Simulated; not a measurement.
# LaPd5, PBE: a self-consistent calculation at fixed positions

Program: an electronic-structure code (development build), plane waves with its own PAW datasets. The cell is a known structure type with other elements put in, at an estimated volume. It was generated, and needn't be a real material.

## Input

Lengths are in Å, energies in eV and positions fractional. Keys for the starting density, mixing and convergence are left out.

```yaml
crystal:
  lattice:
    - [5.338803, 0.0, 0.0]
    - [-2.669402, 4.623541, 0.0]
    - [0.0, 0.0, 4.312359]
  atoms:
    - { symbol: La, position: [0.0, 0.0, 0.0] }
    - { symbol: Pd, position: [0.3333, 0.6667, 0.0] }
    - { symbol: Pd, position: [0.6666, 0.3333, 0.0] }
    - { symbol: Pd, position: [0.5, 0.0, 0.5] }
    - { symbol: Pd, position: [0.5, 0.5, 0.5] }
    - { symbol: Pd, position: [0.0, 0.5, 0.5] }
kpoints:
  mp_grid: { grid: [4, 4, 4], shift: [0.0, 0.0, 0.0] }
magnetization:
  spin_polarized: false
scf:
  occupations: { method: fermi_dirac }
  lower_state_search: "off"
hamiltonian:
  pseudopotentials: { kind: paw }
  xc: pbe
basis:
  ecutwfc: 420
```

## Result

- Free energy: -41117.6572 eV per cell, -6852.9429 eV per atom (its zero depends on the PAW datasets)
- Energy extrapolated to zero smearing: -41117.6002 eV per cell
- Valence electrons: 101
- k-points at the start of the run: 21
- Spin: not polarised

Electrons near each atom are the smooth valence density's integral over a sphere (radii in Å: La 1.40, Pd 1.40). The spheres may overlap, only waves up to 11 Å⁻¹ are summed, and the values aren't ionic charges.

| Atom | Electrons |
|---|---|
| La 1 | 8.19 |
| Pd 2 | 17.47 |
| Pd 3 | 17.47 |
| Pd 4 | 17.46 |
| Pd 5 | 17.47 |
| Pd 6 | 17.47 |

Long-wave Fourier components of the smooth valence density, as its integral over the cell times exp(-iG·r), in electrons:

| h k l | d, Å | Re | Im |
|---|---|---|---|
| 0 1 0 | 4.623 | -22.9 | 0.00 |
| 1 0 0 | 4.623 | -22.9 | 0.00 |
| 1 -1 0 | 4.623 | -22.9 | 0.00 |
| 0 0 1 | 4.312 | -7.94 | 0.00 |
| 0 1 1 | 3.154 | 4.33 | 0.00 |
| 0 1 -1 | 3.154 | 4.33 | 0.00 |
| 1 0 1 | 3.154 | 4.32 | 0.00 |
| 1 0 -1 | 3.154 | 4.32 | 0.00 |
| 1 -1 1 | 3.154 | 4.32 | 0.00 |
| 1 -1 -1 | 3.154 | 4.32 | 0.00 |
| 1 -2 0 | 2.669 | 13.5 | 0.01 |
| 1 1 0 | 2.669 | 13.5 | 0.01 |
| 2 -1 0 | 2.669 | 13.5 | 0.01 |
| 0 2 0 | 2.312 | 20.1 | 0.00 |

This state isn't known to be the ground state.
